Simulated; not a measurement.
# As2Li2O6, PBEsol with spin-orbit coupling: a self-consistent calculation at fixed positions

Program: an electronic-structure code (development build), plane waves with its own PAW datasets. The cell is strained, with displaced atoms. It was generated, and needn't be a real material.

## Input

Lengths are in Å, energies in eV and positions fractional. Keys for the starting density, mixing and convergence are left out.

```yaml
crystal:
  lattice:
    - [2.379309, 4.076062, 0.028513]
    - [-2.471459, 4.129265, 0.169351]
    - [-0.108031, -2.622567, 4.580066]
  atoms:
    - { symbol: As, position: [0.33297, 0.330015, 0.013614] }
    - { symbol: As, position: [0.649603, 0.671132, 0.001492] }
    - { symbol: Li, position: [0.136435, 0.123599, 0.396585] }
    - { symbol: Li, position: [0.830511, 0.894104, 0.559087] }
    - { symbol: O, position: [0.292466, 0.578664, 0.822108] }
    - { symbol: O, position: [0.946728, 0.286579, 0.809875] }
    - { symbol: O, position: [0.544695, 0.929387, 0.830874] }
    - { symbol: O, position: [0.730878, 0.40717, 0.175149] }
    - { symbol: O, position: [0.081866, 0.718964, 0.22442] }
    - { symbol: O, position: [0.478059, 0.050283, 0.211161] }
kpoints:
  mp_grid: { grid: [5, 5, 4], shift: [0.5, 0.0, 0.0] }
magnetization:
  noncollinear: true
  spin_orbit: true
scf:
  occupations: { method: fermi_dirac, width: 0.0177 }
hamiltonian:
  pseudopotentials: { kind: paw_fr }
  xc: pbesol
basis:
  ecutwfc: 420
```

## Result

- Free energy: -13394.4633 eV per cell, -1339.4463 eV per atom (its zero depends on the PAW datasets)
- Energy extrapolated to zero smearing: -13394.4633 eV per cell
- Valence electrons: 72
- k-points at the start of the run: 51
- Spin: spinor wavefunctions, with every site's spin moment under 0.01 μB

Electrons near each atom are the smooth valence density's integral over a sphere (radii in Å: As 1.40, Li 1.40, O 0.95). The spheres may overlap, only waves up to 11 Å⁻¹ are summed, and the values aren't ionic charges.

| Atom | Electrons |
|---|---|
| As 1 | 17.10 |
| As 2 | 18.01 |
| Li 3 | 3.45 |
| Li 4 | 3.20 |
| O 5 | 5.95 |
| O 6 | 5.84 |
| O 7 | 6.10 |
| O 8 | 5.97 |
| O 9 | 5.75 |
| O 10 | 6.01 |

Long-wave Fourier components of the smooth valence density, as the integral over the cell of the density times exp(-iG·r), in electrons:

| h k l | d, Å | Re | Im |
|---|---|---|---|
| 0 0 1 | 4.636 | 31.6 | -2.50 |
| 0 1 0 | 4.113 | -9.20 | 0.16 |
| 1 0 0 | 3.935 | -12.4 | -0.41 |
| 1 1 -1 | 3.882 | -13.4 | -2.37 |
| 1 1 0 | 3.606 | -11.7 | -0.89 |
| 1 0 -1 | 3.594 | -16.2 | -0.30 |
| 0 1 -1 | 3.486 | -13.1 | 0.30 |
| 0 1 1 | 2.784 | -12.7 | -1.13 |
| 1 0 1 | 2.628 | -12.6 | -0.07 |
| 1 1 -2 | 2.592 | -11.7 | -0.05 |
| 1 -1 0 | 2.422 | 6.62 | 3.02 |
| 1 2 -1 | 2.401 | 6.65 | -0.05 |
| 2 1 -1 | 2.360 | 14.2 | 3.49 |
| 1 1 1 | 2.354 | -5.65 | -1.58 |

This state isn't known to be the ground state.
